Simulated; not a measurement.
# CaGe3, PBE: a self-consistent calculation at fixed positions

Program: an electronic-structure code (development build), plane waves with its own PAW datasets. The cell is a known structure type with other elements put in, at an estimated volume. It was generated, and needn't be a real material.

## Input

Lengths are in Å, energies in eV and positions fractional. Keys for the starting density, mixing and convergence are left out.

```yaml
crystal:
  lattice:
    - [4.286149, 0.0, 0.0]
    - [0.0, 4.286149, 0.0]
    - [0.0, 0.0, 4.286149]
  atoms:
    - { symbol: Ca, position: [0.0, 0.0, 0.0] }
    - { symbol: Ge, position: [0.0, 0.5, 0.5] }
    - { symbol: Ge, position: [0.5, 0.0, 0.5] }
    - { symbol: Ge, position: [0.5, 0.5, 0.0] }
kpoints:
  mp_grid: { grid: [4, 4, 4], shift: [0.5, 0.5, 0.5] }
magnetization:
  spin_polarized: false
scf:
  occupations: { method: fermi_dirac }
  lower_state_search: "off"
hamiltonian:
  pseudopotentials: { kind: paw }
  xc: pbe
basis:
  ecutwfc: 420
```

## Result

- Free energy: -14702.7912 eV per cell, -3675.6978 eV per atom (its zero depends on the PAW datasets)
- Energy extrapolated to zero smearing: -14702.7665 eV per cell
- Valence electrons: 52
- k-points at the start of the run: 4
- Spin: not polarised

Electrons near each atom are the smooth valence density's integral over a sphere (radii in Å: Ca 1.40, Ge 1.40). The spheres may overlap, only waves up to 11 Å⁻¹ are summed, and the values aren't ionic charges.

| Atom | Electrons |
|---|---|
| Ca 1 | 8.69 |
| Ge 2 | 12.82 |
| Ge 3 | 12.82 |
| Ge 4 | 12.82 |

Long-wave Fourier components of the smooth valence density, as the integral over the cell of the density times exp(-iG·r), in electrons:

| h k l | d, Å | Re | Im |
|---|---|---|---|
| 0 0 1 | 4.286 | -4.15 | 0.00 |
| 0 1 0 | 4.286 | -4.15 | 0.00 |
| 1 0 0 | 4.286 | -4.15 | 0.00 |
| 0 1 1 | 3.031 | -4.07 | 0.00 |
| 0 1 -1 | 3.031 | -4.07 | 0.00 |
| 1 0 1 | 3.031 | -4.07 | 0.00 |
| 1 0 -1 | 3.031 | -4.07 | 0.00 |
| 1 1 0 | 3.031 | -4.07 | 0.00 |
| 1 -1 0 | 3.031 | -4.07 | 0.00 |
| 1 1 1 | 2.475 | 30.2 | 0.00 |
| 1 1 -1 | 2.475 | 30.2 | 0.00 |
| 1 -1 1 | 2.475 | 30.2 | 0.00 |
| 1 -1 -1 | 2.475 | 30.2 | 0.00 |
| 0 0 2 | 2.143 | 26.9 | 0.00 |

This state isn't known to be the ground state.
